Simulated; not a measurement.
# K2LiInF6, a composed functional: a self-consistent calculation at fixed positions

Program: an electronic-structure code (development build), plane waves with its own PAW datasets. The cell is a known structure type with other elements put in, at an estimated volume. It was generated, and needn't be a real material.

## Input

Lengths are in Å, energies in eV and positions fractional. Keys for the starting density, mixing and convergence are left out.

```yaml
crystal:
  lattice:
    - [0.0, 4.009925, 4.009925]
    - [4.009925, 0.0, 4.009925]
    - [4.009925, 4.009925, 0.0]
  atoms:
    - { symbol: K, position: [0.25, 0.25, 0.25] }
    - { symbol: K, position: [0.75, 0.75, 0.75] }
    - { symbol: Li, position: [0.5, 0.5, 0.5] }
    - { symbol: In, position: [0.0, 0.0, 0.0] }
    - { symbol: F, position: [0.7689, 0.2311, 0.2311] }
    - { symbol: F, position: [0.2311, 0.7689, 0.2311] }
    - { symbol: F, position: [0.2311, 0.7689, 0.7689] }
    - { symbol: F, position: [0.7689, 0.2311, 0.7689] }
    - { symbol: F, position: [0.2311, 0.2311, 0.7689] }
    - { symbol: F, position: [0.7689, 0.7689, 0.2311] }
kpoints:
  mp_grid: { grid: [4, 4, 4], shift: [0.0, 0.0, 0.0] }
magnetization:
  spin_polarized: false
scf:
  occupations: { method: fermi_dirac, width: 0.0116 }
  lower_state_search: "off"
hamiltonian:
  pseudopotentials: { kind: paw }
  xc: { exchange: { pbe: 0.38, b88: 0.62 }, correlation: lyp }
basis:
  ecutwfc: 420
```

## Result

- Free energy: -13763.6413 eV per cell, -1376.3641 eV per atom (its zero depends on the PAW datasets)
- Energy extrapolated to zero smearing: -13763.6413 eV per cell
- Valence electrons: 76
- k-points at the start of the run: 8
- Spin: not polarised

Electrons near each atom are the smooth valence density's integral over a sphere (radii in Å: K 1.40, Li 1.40, In 1.40, F 0.96). The spheres may overlap, only waves up to 11 Å⁻¹ are summed, and the values aren't ionic charges.

| Atom | Electrons |
|---|---|
| K 1 | 7.85 |
| K 2 | 7.85 |
| Li 3 | 2.87 |
| In 4 | 13.61 |
| F 5 | 6.82 |
| F 6 | 6.82 |
| F 7 | 6.82 |
| F 8 | 6.82 |
| F 9 | 6.82 |
| F 10 | 6.82 |

Long-wave Fourier components of the smooth valence density, as its integral over the cell times exp(-iG·r), in electrons:

| h k l | d, Å | Re | Im |
|---|---|---|---|
| 0 0 1 | 4.630 | 12.1 | 0.00 |
| 0 1 0 | 4.630 | 12.1 | 0.00 |
| 1 0 0 | 4.630 | 12.1 | 0.00 |
| 1 1 1 | 4.630 | 12.1 | 0.00 |
| 0 1 1 | 4.010 | 11.5 | 0.00 |
| 1 0 1 | 4.010 | 11.5 | 0.00 |
| 1 1 0 | 4.010 | 11.5 | 0.00 |
| 1 2 1 | 2.835 | 8.42 | 0.00 |
| 2 1 1 | 2.835 | 8.42 | 0.00 |
| 0 1 -1 | 2.835 | 8.42 | 0.00 |
| 1 0 -1 | 2.835 | 8.42 | 0.00 |
| 1 1 2 | 2.835 | 8.42 | 0.00 |
| 1 -1 0 | 2.835 | 8.42 | 0.00 |
| 0 1 2 | 2.418 | 3.48 | 0.00 |

This state isn't known to be the ground state.
